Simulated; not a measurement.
# Sb2O6Li4, PBE: a self-consistent calculation at fixed positions

Program: an electronic-structure code (development build), plane waves with its own PAW datasets. The cell is a known structure type with other elements put in, then strained and with its atoms displaced. It was generated, and needn't be a real material.

## Input

Lengths are in Å, energies in eV and positions fractional. Keys for the starting density, mixing and convergence are left out.

```yaml
crystal:
  lattice:
    - [-0.032018, 5.717497, 0.082764]
    - [5.000397, -2.886888, 0.136894]
    - [-0.179238, -0.07313, -5.280119]
  atoms:
    - { symbol: Sb, position: [0.180513, 0.997082, 0.501287] }
    - { symbol: Sb, position: [0.824344, 0.009606, 0.99261] }
    - { symbol: O, position: [0.131301, 0.993301, 0.133789] }
    - { symbol: O, position: [0.886591, 0.007666, 0.632113] }
    - { symbol: Li, position: [0.51954, 0.354459, 0.989185] }
    - { symbol: Li, position: [0.472835, 0.647252, 0.485555] }
    - { symbol: Li, position: [0.155869, 0.637317, 0.983393] }
    - { symbol: Li, position: [0.830869, 0.347841, 0.473853] }
    - { symbol: O, position: [0.469347, 0.29595, 0.58417] }
    - { symbol: O, position: [0.523466, 0.696784, 0.086745] }
    - { symbol: O, position: [0.171599, 0.699726, 0.586839] }
    - { symbol: O, position: [0.832695, 0.293033, 0.091094] }
kpoints:
  mp_grid: { grid: [4, 4, 4], shift: [0.5, 0.0, 0.5] }
magnetization:
  spin_polarized: false
scf:
  occupations: { method: fermi_dirac, width: 0.0101 }
  lower_state_search: "off"
hamiltonian:
  pseudopotentials: { kind: paw }
  xc: pbe
total_charge: 1
basis:
  ecutwfc: 420
```

## Result

- Free energy: -17200.5505 eV per cell, -1433.3792 eV per atom (its zero depends on the PAW datasets)
- Energy extrapolated to zero smearing: -17200.5504 eV per cell
- Valence electrons: 77
- k-points at the start of the run: 32
- Spin: not polarised

Electrons near each atom are the smooth valence density's integral over a sphere (radii in Å: Sb 1.40, O 0.95, Li 1.40). The spheres may overlap, only waves up to 11 Å⁻¹ are summed, and the values aren't ionic charges.

| Atom | Electrons |
|---|---|
| Sb 1 | 14.76 |
| Sb 2 | 14.56 |
| O 3 | 5.77 |
| O 4 | 5.81 |
| Li 5 | 2.97 |
| Li 6 | 2.96 |
| Li 7 | 3.02 |
| Li 8 | 3.05 |
| O 9 | 5.86 |
| O 10 | 5.71 |
| O 11 | 5.79 |
| O 12 | 5.91 |

Long-wave Fourier components of the smooth valence density, as its integral over the cell times exp(-iG·r), in electrons:

| h k l | d, Å | Re | Im |
|---|---|---|---|
| 0 0 1 | 5.269 | -0.14 | 0.20 |
| 1 -1 0 | 4.984 | 8.82 | 0.14 |
| 0 1 0 | 4.975 | 22.0 | -0.73 |
| 1 0 0 | 4.929 | 10.3 | -0.93 |
| 0 1 -1 | 3.751 | -0.18 | -1.09 |
| 1 0 -1 | 3.711 | -0.35 | 19.1 |
| 1 -1 1 | 3.638 | 0.06 | 20.4 |
| 1 -1 -1 | 3.603 | -0.41 | 19.1 |
| 0 1 1 | 3.497 | -0.23 | 0.18 |
| 1 0 1 | 3.497 | 0.69 | 19.4 |
| 1 -2 0 | 2.885 | 23.0 | -0.39 |
| 2 -1 0 | 2.858 | -25.0 | 0.18 |
| 1 1 0 | 2.853 | 25.8 | -0.36 |
| 0 0 2 | 2.634 | 29.3 | -20.8 |

This state isn't known to be the ground state.
